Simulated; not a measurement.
# NNd, r2SCAN0: a self-consistent calculation at fixed positions

Program: an electronic-structure code (development build), plane waves with its own PAW datasets. The cell is a known structure type with other elements put in, at an estimated volume. It was generated, and needn't be a real material.

## Input

Lengths are in Å, energies in eV and positions fractional. Keys for the starting density, mixing and convergence are left out.

```yaml
crystal:
  lattice:
    - [0.0, 2.596991, 2.596991]
    - [2.596991, 0.0, 2.596991]
    - [2.596991, 2.596991, 0.0]
  atoms:
    - { symbol: "N", position: [0.0, 0.0, 0.0], spin: 0.0 }
    - { symbol: Nd, position: [0.5, 0.5, 0.5], spin: 3.0 }
kpoints:
  mp_grid: { grid: [6, 6, 6], shift: [0, 0, 0] }
magnetization:
  spin_polarized: true
scf:
  occupations: { method: fermi_dirac, width: 0.057 }
hamiltonian:
  pseudopotentials: { kind: paw }
  xc: r2scan0
basis:
  ecutwfc: 500
```

## Result

- Free energy: -7731.5612 eV per cell, -3865.7806 eV per atom (its zero depends on the PAW datasets)
- Energy extrapolated to zero smearing: -7731.5612 eV per cell
- Valence electrons: 19
- k-points at the start of the run: 16
- Spin: collinear
- Total spin moment of the cell: about 3.0 μB

Electrons near each atom are the smooth valence density's integral over a sphere (radii in Å: N 1.02, Nd 1.40). The spheres may overlap, only waves up to 11 Å⁻¹ are summed, and the values aren't ionic charges. The spin moments are the program's own, from other spheres that don't overlap.

| Atom | Electrons | Spin moment, μB |
|---|---|---|
| N 1 | 4.80 | -0.10 |
| Nd 2 | 11.44 | 2.97 |

Long-wave Fourier components of the smooth valence density, as its integral over the cell times exp(-iG·r), in electrons:

| h k l | d, Å | Re | Im |
|---|---|---|---|
| 0 0 1 | 2.999 | -2.96 | 0.00 |
| 0 1 0 | 2.999 | -2.96 | 0.00 |
| 1 0 0 | 2.999 | -2.96 | 0.00 |
| 1 1 1 | 2.999 | -2.96 | 0.00 |
| 0 1 1 | 2.597 | 8.45 | 0.00 |
| 1 0 1 | 2.597 | 8.45 | 0.00 |
| 1 1 0 | 2.597 | 8.45 | 0.00 |
| 0 1 -1 | 1.836 | 4.09 | 0.00 |
| 1 0 -1 | 1.836 | 4.09 | 0.00 |
| 1 1 2 | 1.836 | 4.09 | 0.00 |
| 1 2 1 | 1.836 | 4.09 | 0.00 |
| 1 -1 0 | 1.836 | 4.09 | 0.00 |
| 2 1 1 | 1.836 | 4.09 | 0.00 |
| 0 1 2 | 1.566 | -0.25 | 0.00 |

This state isn't known to be the ground state. A hybrid can settle in a wrong state on a partly filled d or f shell, so these values are doubtful.
